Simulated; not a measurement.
# O4Cu2Ga2, a composed functional: a self-consistent calculation at fixed positions

Program: an electronic-structure code (development build), plane waves with its own PAW datasets. The cell is a known structure type with other elements put in, at an estimated volume. It was generated, and needn't be a real material.

## Input

Lengths are in Å, energies in eV and positions fractional. Keys for the starting density, mixing and convergence are left out.

```yaml
crystal:
  lattice:
    - [2.92398582, 0.0, 0.0]
    - [-1.46199291, 2.53224943, 0.0]
    - [0.0, 0.0, 11.93406125]
  atoms:
    - { symbol: O, position: [0.3333, 0.6667, 0.0804] }
    - { symbol: O, position: [0.6666, 0.3333, 0.5804] }
    - { symbol: O, position: [0.3333, 0.6667, 0.4196] }
    - { symbol: O, position: [0.6667, 0.3334, 0.9196] }
    - { symbol: Cu, position: [0.3333, 0.6667, 0.25] }
    - { symbol: Cu, position: [0.6666, 0.3333, 0.75] }
    - { symbol: Ga, position: [0.0, 0.0, 0.0] }
    - { symbol: Ga, position: [0.0, 0.0, 0.5] }
kpoints:
  mp_grid: { grid: [7, 7, 2], shift: [0.0, 0.0, 0.0] }
magnetization:
  spin_polarized: false
scf:
  occupations: { method: cold, width: 0.0615 }
  lower_state_search: "off"
hamiltonian:
  pseudopotentials: { kind: paw }
  xc: { exchange: { slater: 0.53, rpw86: 0.47 }, correlation: pbe }
basis:
  ecutwfc: 420
```

## Result

- Free energy: -22885.0320 eV per cell, -2860.6290 eV per atom (its zero depends on the PAW datasets)
- Energy extrapolated to zero smearing: -22885.0320 eV per cell
- Valence electrons: 88
- k-points at the start of the run: 50
- Spin: not polarised

Electrons near each atom are the smooth valence density's integral over a sphere (radii in Å: O 0.95, Cu 1.40, Ga 1.40). The spheres may overlap, only waves up to 11 Å⁻¹ are summed, and the values aren't ionic charges.

| Atom | Electrons |
|---|---|
| O 1 | 5.73 |
| O 2 | 5.73 |
| O 3 | 5.73 |
| O 4 | 5.73 |
| Cu 5 | 18.34 |
| Cu 6 | 18.34 |
| Ga 7 | 13.35 |
| Ga 8 | 13.35 |

Long-wave Fourier components of the smooth valence density, as the integral over the cell of the density times exp(-iG·r), in electrons:

| h k l | d, Å | Re | Im |
|---|---|---|---|
| 0 0 2 | 5.967 | -0.14 | 0.00 |
| 0 0 4 | 2.983 | 39.2 | 0.00 |
| 0 1 0 | 2.532 | -4.76 | 0.00 |
| 1 0 0 | 2.532 | -4.76 | -0.01 |
| 1 -1 0 | 2.532 | -4.76 | -0.01 |
| 0 1 1 | 2.477 | 29.2 | 0.00 |
| 0 1 -1 | 2.477 | -29.2 | 0.00 |
| 1 0 1 | 2.477 | -29.2 | -0.01 |
| 1 0 -1 | 2.477 | 29.2 | 0.01 |
| 1 -1 1 | 2.477 | 29.2 | 0.01 |
| 1 -1 -1 | 2.477 | -29.2 | -0.01 |
| 0 1 2 | 2.331 | 24.4 | 0.00 |
| 0 1 -2 | 2.331 | 24.4 | 0.00 |
| 1 0 2 | 2.331 | 24.4 | 0.01 |

This state isn't known to be the ground state.
